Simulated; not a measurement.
# SnCsAu, a composed functional: a self-consistent calculation at fixed positions

Program: an electronic-structure code (development build), plane waves with its own PAW datasets. The cell is a known structure type with other elements put in, at an estimated volume, with no exact symmetry. It was generated, and needn't be a real material.

## Input

Lengths are in Å, energies in eV and positions fractional. Keys for the starting density, mixing and convergence are left out.

```yaml
crystal:
  lattice:
    - [-0.06368699, 3.76499197, 3.76500925]
    - [3.59335535, 0.05418516, 3.6471371]
    - [3.64003435, 3.69379781, 0.00750717]
  atoms:
    - { symbol: Sn, position: [0.986415, 0.012739, 0.008831] }
    - { symbol: Cs, position: [0.49054, 0.495813, 0.52288] }
    - { symbol: Au, position: [0.254848, 0.258705, 0.260144] }
kpoints:
  mp_grid: { grid: [3, 3, 3], shift: [0, 0, 0] }
magnetization:
  spin_polarized: false
scf:
  occupations: { method: fermi_dirac }
hamiltonian:
  pseudopotentials: { kind: paw }
  xc:
    exchange: pbe
    correlation: pbe
    exx: { coeff: 0.275, omega: 0.285 }
basis:
  ecutwfc: 420
```

## Result

The hybrid ran on the mesh above. Its free energy and density were then corrected to a 4×4×4 mesh, by adding the change that a PBE run showed between the two meshes.

- Free energy: -24856.2682 eV per cell, -8285.4227 eV per atom (its zero depends on the PAW datasets)
- Valence electrons: 42
- k-points at the start of the run: 14
- Spin: not polarised

Electrons near each atom are the smooth valence density's integral over a sphere (radii in Å: Sn 1.40, Cs 1.40, Au 1.40). The spheres may overlap, only waves up to 11 Å⁻¹ are summed, and the values aren't ionic charges.

| Atom | Electrons |
|---|---|
| Sn 1 | 12.04 |
| Cs 2 | 6.76 |
| Au 3 | 17.80 |

Long-wave Fourier components of the smooth valence density, as its integral over the cell times exp(-iG·r), in electrons:

| h k l | d, Å | Re | Im |
|---|---|---|---|
| 1 0 0 | 4.351 | 4.78 | -14.4 |
| 1 1 1 | 4.251 | 7.51 | 14.5 |
| 0 0 1 | 4.242 | 4.39 | -14.7 |
| 0 1 0 | 4.170 | 4.46 | -15.7 |
| 1 0 1 | 3.701 | 0.02 | 1.22 |
| 1 1 0 | 3.700 | 0.00 | 1.57 |
| 0 1 1 | 3.647 | -0.08 | -0.14 |
| 2 1 1 | 2.662 | 19.7 | -1.60 |
| 1 0 -1 | 2.637 | 19.5 | 1.79 |
| 1 -1 0 | 2.603 | 19.3 | 1.49 |
| 1 1 2 | 2.593 | 19.0 | -3.31 |
| 0 1 -1 | 2.573 | 19.1 | 0.26 |
| 1 2 1 | 2.559 | 18.7 | -3.00 |
| 2 1 0 | 2.269 | 5.76 | 8.85 |

This state isn't known to be the ground state.
